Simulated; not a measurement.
# AgY, a composed functional: a self-consistent calculation at fixed positions

Program: an electronic-structure code (development build), plane waves with its own PAW datasets. The cell is disordered. It was generated, and needn't be a real material.

## Input

Lengths are in Å, energies in eV and positions fractional. Keys for the starting density, mixing and convergence are left out.

```yaml
crystal:
  lattice:
    - [3.850144, -0.570026, 0.064294]
    - [-0.487152, 4.087558, 0.215471]
    - [-0.461879, 0.108741, 3.23855]
  atoms:
    - { symbol: Ag, position: [0.391439, 0.352627, 0.869782] }
    - { symbol: "Y", position: [0.806433, 0.9153, 0.360781] }
kpoints:
  mp_grid: { grid: [5, 5, 6], shift: [0.5, 0.0, 0.5] }
magnetization:
  spin_polarized: false
scf:
  occupations: { method: fermi_dirac, width: 0.0675 }
  lower_state_search: "off"
hamiltonian:
  pseudopotentials: { kind: paw }
  xc: { exchange: { slater: 0.83, rpw86: 0.17 }, correlation: pbe }
basis:
  ecutwfc: 420
```

## Result

- Free energy: -11177.6709 eV per cell, -5588.8355 eV per atom (its zero depends on the PAW datasets)
- Energy extrapolated to zero smearing: -11177.6564 eV per cell
- Valence electrons: 30
- k-points at the start of the run: 75
- Spin: not polarised

Electrons near each atom are the smooth valence density's integral over a sphere (radii in Å: Ag 1.40, Y 1.40). The spheres may overlap, only waves up to 11 Å⁻¹ are summed, and the values aren't ionic charges.

| Atom | Electrons |
|---|---|
| Ag 1 | 18.11 |
| Y 2 | 8.85 |

Long-wave Fourier components of the smooth valence density, as the integral over the cell of the density times exp(-iG·r), in electrons:

| h k l | d, Å | Re | Im |
|---|---|---|---|
| 0 1 0 | 3.969 | -3.06 | -8.43 |
| 1 0 0 | 3.736 | -8.96 | -3.02 |
| 0 0 1 | 3.238 | 5.50 | 5.39 |
| 1 -1 0 | 3.144 | 16.8 | 0.31 |
| 0 1 1 | 2.601 | 1.19 | -15.2 |
| 1 0 -1 | 2.586 | -15.0 | 0.04 |
| 1 -1 -1 | 2.439 | 1.11 | -8.35 |
| 1 1 0 | 2.432 | -1.09 | 14.3 |
| 0 1 -1 | 2.426 | -14.1 | 0.21 |
| 1 0 1 | 2.328 | 1.15 | -13.2 |
| 1 -1 1 | 2.108 | 7.37 | 1.62 |
| 0 2 0 | 1.984 | -0.92 | 10.3 |
| 1 -2 0 | 1.970 | -0.38 | 7.87 |
| 1 1 -1 | 1.969 | 3.88 | 3.60 |

This state isn't known to be the ground state.
